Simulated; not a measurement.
# Cu4Si2Mg2S8, r2SCAN +U: a self-consistent calculation at fixed positions

Program: an electronic-structure code (development build), plane waves with its own PAW datasets. The cell matches entry 1562593 of the Crystallography Open Database, at 1.040 times its volume per atom.

## Input

Lengths are in Å, energies in eV and positions fractional. Keys for the starting density, mixing and convergence are left out.

```yaml
crystal:
  lattice:
    - [7.662035, 0.0, 0.0]
    - [0.0, 6.532435, 0.0]
    - [0.0, 0.0, 6.259912]
  atoms:
    - { symbol: Cu, position: [0.25258, 0.17753, 0.4935] }
    - { symbol: Cu, position: [0.24742, 0.82247, 0.9935] }
    - { symbol: Cu, position: [0.74742, 0.17753, 0.4935] }
    - { symbol: Cu, position: [0.75258, 0.82247, 0.9935] }
    - { symbol: Si, position: [0.0, 0.3227, 0.0001] }
    - { symbol: Si, position: [0.5, 0.6773, 0.5001] }
    - { symbol: Mg, position: [0.0, 0.6544, 0.5008] }
    - { symbol: Mg, position: [0.5, 0.3456, 0.0008] }
    - { symbol: S, position: [0.2286, 0.1643, 0.121] }
    - { symbol: S, position: [0.2714, 0.8357, 0.621] }
    - { symbol: S, position: [0.7714, 0.1643, 0.121] }
    - { symbol: S, position: [0.7286, 0.8357, 0.621] }
    - { symbol: S, position: [0.0, 0.3083, 0.6574] }
    - { symbol: S, position: [0.5, 0.6917, 0.1574] }
    - { symbol: S, position: [0.0, 0.6368, 0.1078] }
    - { symbol: S, position: [0.5, 0.3632, 0.6078] }
kpoints:
  mp_grid: { grid: [3, 3, 3], shift: [0.5, 0.0, 0.5] }
magnetization:
  spin_polarized: false
scf:
  occupations: { method: fermi_dirac, width: 0.0291 }
  lower_state_search: "off"
hamiltonian:
  pseudopotentials: { kind: paw }
  xc: r2scan
  hubbard:
    projectors: all-electron-ortho-atomic
    sites: [{ species: Cu, l: d, u_eff: 5.96 }]
basis:
  ecutwfc: 500
```

## Result

- Free energy: -38914.3384 eV per cell, -2432.1461 eV per atom (its zero depends on the PAW datasets)
- Energy extrapolated to zero smearing: -38914.3384 eV per cell
- Valence electrons: 152
- k-points at the start of the run: 8
- Spin: not polarised

Electrons near each atom are the smooth valence density's integral over a sphere (radii in Å: Cu 1.40, Si 1.40, Mg 1.40, S 1.32). The spheres may overlap, only waves up to 11 Å⁻¹ are summed, and the values aren't ionic charges.

| Atom | Electrons |
|---|---|
| Cu 1 | 18.64 |
| Cu 2 | 18.64 |
| Cu 3 | 18.64 |
| Cu 4 | 18.64 |
| Si 5 | 3.91 |
| Si 6 | 3.91 |
| Mg 7 | 8.99 |
| Mg 8 | 8.99 |
| S 9 | 5.51 |
| S 10 | 5.51 |
| S 11 | 5.51 |
| S 12 | 5.51 |
| S 13 | 5.55 |
| S 14 | 5.55 |
| S 15 | 5.53 |
| S 16 | 5.53 |

Eigenvalues of the Hubbard occupation matrices (for one spin):

- Cu 1 3d: 0.99 0.99 0.99 0.99 0.99
- Cu 2 3d: 0.99 0.99 0.99 0.99 0.99
- Cu 3 3d: 0.99 0.99 0.99 0.99 0.99
- Cu 4 3d: 0.99 0.99 0.99 0.99 0.99

Long-wave Fourier components of the smooth valence density, as its integral over the cell times exp(-iG·r), in electrons:

| h k l | d, Å | Re | Im |
|---|---|---|---|
| 0 1 0 | 6.532 | 18.8 | 0.00 |
| 1 1 0 | 4.971 | 0.00 | 6.96 |
| 1 -1 0 | 4.971 | 0.00 | -6.96 |
| 1 0 1 | 4.848 | -7.25 | 0.34 |
| 1 0 -1 | 4.848 | -7.25 | -0.34 |
| 0 1 1 | 4.520 | -1.86 | 41.6 |
| 0 1 -1 | 4.520 | 1.86 | 41.6 |
| 1 1 1 | 3.893 | 6.21 | 0.04 |
| 1 1 -1 | 3.893 | 6.21 | -0.04 |
| 1 -1 1 | 3.893 | 6.21 | 0.04 |
| 1 -1 -1 | 3.893 | 6.21 | -0.04 |
| 2 0 0 | 3.831 | -45.0 | 0.00 |
| 2 1 0 | 3.305 | -48.5 | 0.00 |
| 2 -1 0 | 3.305 | -48.5 | 0.00 |

This state isn't known to be the ground state.
